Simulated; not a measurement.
# Hg, r2SCAN: a self-consistent calculation at fixed positions

Program: an electronic-structure code (development build), plane waves with its own PAW datasets. The cell is a known structure type with other elements put in, then strained and with its atoms displaced. It was generated, and needn't be a real material.

## Input

Lengths are in Å, energies in eV and positions fractional. Keys for the starting density, mixing and convergence are left out.

```yaml
crystal:
  lattice:
    - [-2.399083, 2.25091, 2.220214]
    - [2.359732, -2.396746, 2.326699]
    - [2.410325, 2.407987, -2.36605]
  atoms:
    - { symbol: Hg, position: [0.012465, 0.080211, 0.125768] }
kpoints:
  mp_grid: { grid: [6, 6, 5], shift: [0.0, 0.0, 0.5] }
magnetization:
  spin_polarized: false
scf:
  occupations: { method: fermi_dirac, width: 0.079 }
  lower_state_search: "off"
hamiltonian:
  pseudopotentials: { kind: paw }
  xc: r2scan
basis:
  ecutwfc: 500
```

## Result

- Free energy: -13827.6015 eV per cell, -13827.6015 eV per atom (its zero depends on the PAW datasets)
- Energy extrapolated to zero smearing: -13827.6015 eV per cell
- Valence electrons: 20
- k-points at the start of the run: 92
- Spin: not polarised

Electrons near each atom are the smooth valence density's integral over a sphere (radii in Å: Hg 1.40). The spheres may overlap, only waves up to 11 Å⁻¹ are summed, and the values aren't ionic charges.

| Atom | Electrons |
|---|---|
| Hg 1 | 18.47 |

Long-wave Fourier components of the smooth valence density, as its integral over the cell times exp(-iG·r), in electrons:

| h k l | d, Å | Re | Im |
|---|---|---|---|
| 0 1 -1 | 3.357 | 13.1 | 3.86 |
| 0 0 1 | 3.337 | 9.59 | -9.68 |
| 1 -1 0 | 3.324 | 12.4 | 5.61 |
| 1 0 -1 | 3.316 | 10.3 | 8.86 |
| 0 1 0 | 3.261 | 11.7 | -6.47 |
| 1 0 0 | 3.151 | 13.0 | -1.02 |
| 1 -1 -1 | 2.385 | 3.47 | 9.37 |
| 1 -1 1 | 2.326 | 9.05 | -3.46 |
| 1 1 -1 | 2.270 | 9.19 | 1.94 |
| 1 0 -2 | 1.958 | 0.52 | 7.55 |
| 0 1 -2 | 1.950 | 3.56 | 6.61 |
| 1 -2 1 | 1.933 | 7.33 | 1.03 |
| 1 -2 0 | 1.930 | 4.42 | 5.92 |
| 1 1 -2 | 1.929 | 3.99 | 6.20 |

This state isn't known to be the ground state.
